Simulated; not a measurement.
# Rb2Ti2F8, r2SCAN +U: a self-consistent calculation at fixed positions

Program: an electronic-structure code (development build), plane waves with its own PAW datasets. The cell is a known structure type with other elements put in, at an estimated volume. It was generated, and needn't be a real material.

## Input

Lengths are in Å, energies in eV and positions fractional. Keys for the starting density, mixing and convergence are left out.

```yaml
crystal:
  lattice:
    - [3.62715696, 0.0, 6.25190316]
    - [0.0, 3.62715696, 0.0]
    - [3.62715696, 0.0, -6.25190316]
  atoms:
    - { symbol: Rb, position: [0.0, 0.5, 0.5] }
    - { symbol: Rb, position: [0.5, 0.5, 0.0] }
    - { symbol: Ti, position: [0.0, 0.0, 0.0] }
    - { symbol: Ti, position: [0.5, 0.0, 0.5] }
    - { symbol: F, position: [0.25, 0.0, 0.25] }
    - { symbol: F, position: [0.75, 0.0, 0.75] }
    - { symbol: F, position: [0.0, 0.5, 0.0] }
    - { symbol: F, position: [0.5, 0.5, 0.5] }
    - { symbol: F, position: [0.1385, 0.0, 0.8615] }
    - { symbol: F, position: [0.6385, 0.0, 0.3615] }
    - { symbol: F, position: [0.3615, 0.0, 0.6385] }
    - { symbol: F, position: [0.8615, 0.0, 0.1385] }
kpoints:
  mp_grid: { grid: [3, 5, 3], shift: [0.5, 0.5, 0.5] }
magnetization:
  spin_polarized: true
scf:
  occupations: { method: gaussian, width: 0.0244 }
hamiltonian:
  pseudopotentials: { kind: paw }
  xc: r2scan
  hubbard:
    projectors: all-electron-ortho-atomic
    sites: [{ species: Ti, l: d, u_eff: 3.39 }]
total_charge: 1
basis:
  ecutwfc: 500
```

## Result

- Free energy: -18061.7722 eV per cell, -1505.1477 eV per atom (its zero depends on the PAW datasets)
- Energy extrapolated to zero smearing: -18061.7714 eV per cell
- Valence electrons: 97
- k-points at the start of the run: 12
- Spin: collinear
- Total spin moment of the cell: about 1.0 μB

Electrons near each atom are the smooth valence density's integral over a sphere (radii in Å: Rb 1.40, Ti 1.40, F 0.96). The spheres may overlap, only waves up to 11 Å⁻¹ are summed, and the values aren't ionic charges. The spin moments are the program's own, from other spheres that don't overlap.

| Atom | Electrons | Spin moment, μB |
|---|---|---|
| Rb 1 | 7.44 | 0.00 |
| Rb 2 | 7.44 | 0.00 |
| Ti 3 | 13.73 | 0.34 |
| Ti 4 | 13.73 | 0.34 |
| F 5 | 6.90 | 0.00 |
| F 6 | 6.90 | 0.00 |
| F 7 | 6.90 | -0.01 |
| F 8 | 6.90 | -0.01 |
| F 9 | 6.84 | -0.01 |
| F 10 | 6.84 | -0.01 |
| F 11 | 6.84 | -0.01 |
| F 12 | 6.84 | -0.01 |

Long-wave Fourier components of the smooth valence density, as its integral over the cell times exp(-iG·r), in electrons:

| h k l | d, Å | Re | Im |
|---|---|---|---|
| 1 0 -1 | 6.252 | 28.0 | 0.00 |
| 0 1 0 | 3.627 | 29.9 | 0.00 |
| 1 0 1 | 3.627 | 29.9 | 0.00 |
| 0 0 2 | 3.137 | 19.7 | 0.00 |
| 1 1 -1 | 3.137 | 19.7 | 0.00 |
| 1 -1 -1 | 3.137 | 19.7 | 0.00 |
| 2 0 0 | 3.137 | 19.7 | 0.00 |
| 2 0 -2 | 3.126 | 24.7 | 0.00 |
| 1 1 1 | 2.565 | 19.2 | 0.00 |
| 1 -1 1 | 2.565 | 19.2 | 0.00 |
| 0 1 2 | 2.373 | -16.2 | 0.00 |
| 0 1 -2 | 2.373 | -16.2 | 0.00 |
| 2 1 0 | 2.373 | -16.2 | 0.00 |
| 2 -1 0 | 2.373 | -16.2 | 0.00 |

This state isn't known to be the ground state.
